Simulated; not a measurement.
# NaCoZr2F11Cd, r2SCAN: a self-consistent calculation at fixed positions

Program: an electronic-structure code (development build), plane waves with its own PAW datasets. The cell is a crystal's, with a point defect. It was generated, and needn't be a real material.

## Input

Lengths are in Å, energies in eV and positions fractional. Keys for the starting density, mixing and convergence are left out.

```yaml
crystal:
  lattice:
    - [4.77373, 3.549814, 0.003458]
    - [4.772081, -3.54759, -0.014565]
    - [3.618842, -0.017794, -7.333183]
  atoms:
    - { symbol: Na, position: [0.016481, 0.981347, 0.993304] }
    - { symbol: Co, position: [0.989138, 0.001015, 0.49682] }
    - { symbol: Zr, position: [0.497969, 0.483554, 0.78134] }
    - { symbol: Zr, position: [0.531256, 0.492501, 0.223591] }
    - { symbol: F, position: [0.494349, 0.495412, 0.496307] }
    - { symbol: F, position: [0.318135, 0.684963, 0.973913] }
    - { symbol: F, position: [0.645565, 0.347184, 0.044583] }
    - { symbol: F, position: [0.238531, 0.224943, 0.340007] }
    - { symbol: F, position: [0.749844, 0.790433, 0.62712] }
    - { symbol: F, position: [0.294535, 0.266589, 0.900087] }
    - { symbol: F, position: [0.698007, 0.737675, 0.129352] }
    - { symbol: F, position: [0.170246, 0.819327, 0.698432] }
    - { symbol: F, position: [0.220154, 0.782649, 0.33267] }
    - { symbol: F, position: [0.760883, 0.184954, 0.325596] }
    - { symbol: F, position: [0.818019, 0.225324, 0.66216] }
    - { symbol: Cd, position: [0.059641, 0.425786, 0.58659] }
kpoints:
  mp_grid: { grid: [4, 4, 3], shift: [0.5, 0.0, 0.0] }
magnetization:
  spin_polarized: false
scf:
  occupations: { method: methfessel_paxton, width: 0.1817 }
  lower_state_search: "off"
hamiltonian:
  pseudopotentials: { kind: paw }
  xc: r2scan
basis:
  ecutwfc: 500
```

## Result

- Free energy: -32197.0686 eV per cell, -2012.3168 eV per atom (its zero depends on the PAW datasets)
- Energy extrapolated to zero smearing: -32197.0564 eV per cell
- Valence electrons: 147
- k-points at the start of the run: 24
- Spin: not polarised

Electrons near each atom are the smooth valence density's integral over a sphere (radii in Å: Na 1.40, Co 1.39, Zr 1.40, F 0.96, Cd 1.40). The spheres may overlap, only waves up to 11 Å⁻¹ are summed, and the values aren't ionic charges.

| Atom | Electrons |
|---|---|
| Na 1 | 8.25 |
| Co 2 | 16.58 |
| Zr 3 | 10.18 |
| Zr 4 | 10.84 |
| F 5 | 6.75 |
| F 6 | 6.76 |
| F 7 | 6.88 |
| F 8 | 6.71 |
| F 9 | 6.73 |
| F 10 | 6.82 |
| F 11 | 6.84 |
| F 12 | 6.69 |
| F 13 | 6.72 |
| F 14 | 6.75 |
| F 15 | 6.82 |
| Cd 16 | 18.90 |

Long-wave Fourier components of the smooth valence density, as its integral over the cell times exp(-iG·r), in electrons:

| h k l | d, Å | Re | Im |
|---|---|---|---|
| 0 0 1 | 7.329 | -23.9 | 7.14 |
| 1 0 0 | 5.470 | 12.2 | -5.44 |
| 0 1 0 | 5.455 | -14.1 | -7.97 |
| 0 1 1 | 5.138 | -2.32 | 0.81 |
| 1 0 1 | 5.124 | -24.1 | 13.1 |
| 1 1 1 | 4.716 | -0.17 | -7.55 |
| 1 1 0 | 4.278 | 40.6 | 0.51 |
| 1 0 -1 | 3.893 | -32.8 | -12.0 |
| 0 1 -1 | 3.876 | -2.94 | 13.2 |
| 1 1 2 | 3.713 | -1.26 | 17.6 |
| 0 0 2 | 3.664 | 15.9 | -12.5 |
| 0 1 2 | 3.549 | 20.7 | 11.4 |
| 1 -1 0 | 3.549 | 27.7 | 7.37 |
| 1 0 2 | 3.536 | 47.1 | -15.9 |

This state isn't known to be the ground state.
